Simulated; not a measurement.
# Na4Ag2As2, r2SCAN: a self-consistent calculation at fixed positions

Program: an electronic-structure code (development build), plane waves with its own PAW datasets. The cell matches entry 7209310 of the Crystallography Open Database, at 1.005 times its volume per atom.

## Input

Lengths are in Å, energies in eV and positions fractional. Keys for the starting density, mixing and convergence are left out.

```yaml
crystal:
  lattice:
    - [4.401987, 3.685851, 0.0]
    - [4.401987, -3.685851, 0.0]
    - [0.0, 0.0, -5.598887]
  atoms:
    - { symbol: Na, position: [0.683, 0.963, 0.722] }
    - { symbol: Na, position: [0.317, 0.037, 0.222] }
    - { symbol: Na, position: [0.963, 0.683, 0.278] }
    - { symbol: Na, position: [0.037, 0.317, 0.778] }
    - { symbol: Ag, position: [0.5052, 0.5052, 0.0] }
    - { symbol: Ag, position: [0.4948, 0.4948, 0.5] }
    - { symbol: As, position: [0.2158, 0.7842, 0.75] }
    - { symbol: As, position: [0.7842, 0.2158, 0.25] }
kpoints:
  mp_grid: { grid: [3, 3, 3], shift: [0.5, 0.5, 0.5] }
magnetization:
  spin_polarized: false
scf:
  occupations: { method: fermi_dirac }
  lower_state_search: "off"
hamiltonian:
  pseudopotentials: { kind: paw }
  xc: r2scan
basis:
  ecutwfc: 500
```

## Result

- Free energy: -30895.2874 eV per cell, -3861.9109 eV per atom (its zero depends on the PAW datasets)
- Energy extrapolated to zero smearing: -30895.2874 eV per cell
- Valence electrons: 104
- k-points at the start of the run: 8
- Spin: not polarised

Electrons near each atom are the smooth valence density's integral over a sphere (radii in Å: Na 1.40, Ag 1.40, As 1.40). The spheres may overlap, only waves up to 11 Å⁻¹ are summed, and the values aren't ionic charges.

| Atom | Electrons |
|---|---|
| Na 1 | 8.25 |
| Na 2 | 8.25 |
| Na 3 | 8.25 |
| Na 4 | 8.25 |
| Ag 5 | 18.18 |
| Ag 6 | 18.18 |
| As 7 | 14.13 |
| As 8 | 14.13 |

Long-wave Fourier components of the smooth valence density, as the integral over the cell of the density times exp(-iG·r), in electrons:

| h k l | d, Å | Re | Im |
|---|---|---|---|
| 0 1 0 | 5.652 | -18.8 | 0.00 |
| 1 0 0 | 5.652 | -18.8 | 0.00 |
| 1 1 0 | 4.402 | 37.4 | 0.00 |
| 0 1 1 | 3.978 | -13.4 | -1.95 |
| 0 1 -1 | 3.978 | 13.4 | -1.95 |
| 1 0 1 | 3.978 | 13.4 | -1.95 |
| 1 0 -1 | 3.978 | -13.4 | -1.95 |
| 1 -1 0 | 3.686 | 2.40 | 0.00 |
| 1 1 1 | 3.461 | 0.00 | -5.70 |
| 1 1 -1 | 3.461 | 0.00 | -5.70 |
| 1 -1 1 | 3.079 | -17.3 | 0.00 |
| 1 -1 -1 | 3.079 | 17.3 | 0.00 |
| 0 2 0 | 2.826 | 9.60 | 0.00 |
| 2 0 0 | 2.826 | 9.60 | 0.00 |

This state isn't known to be the ground state.
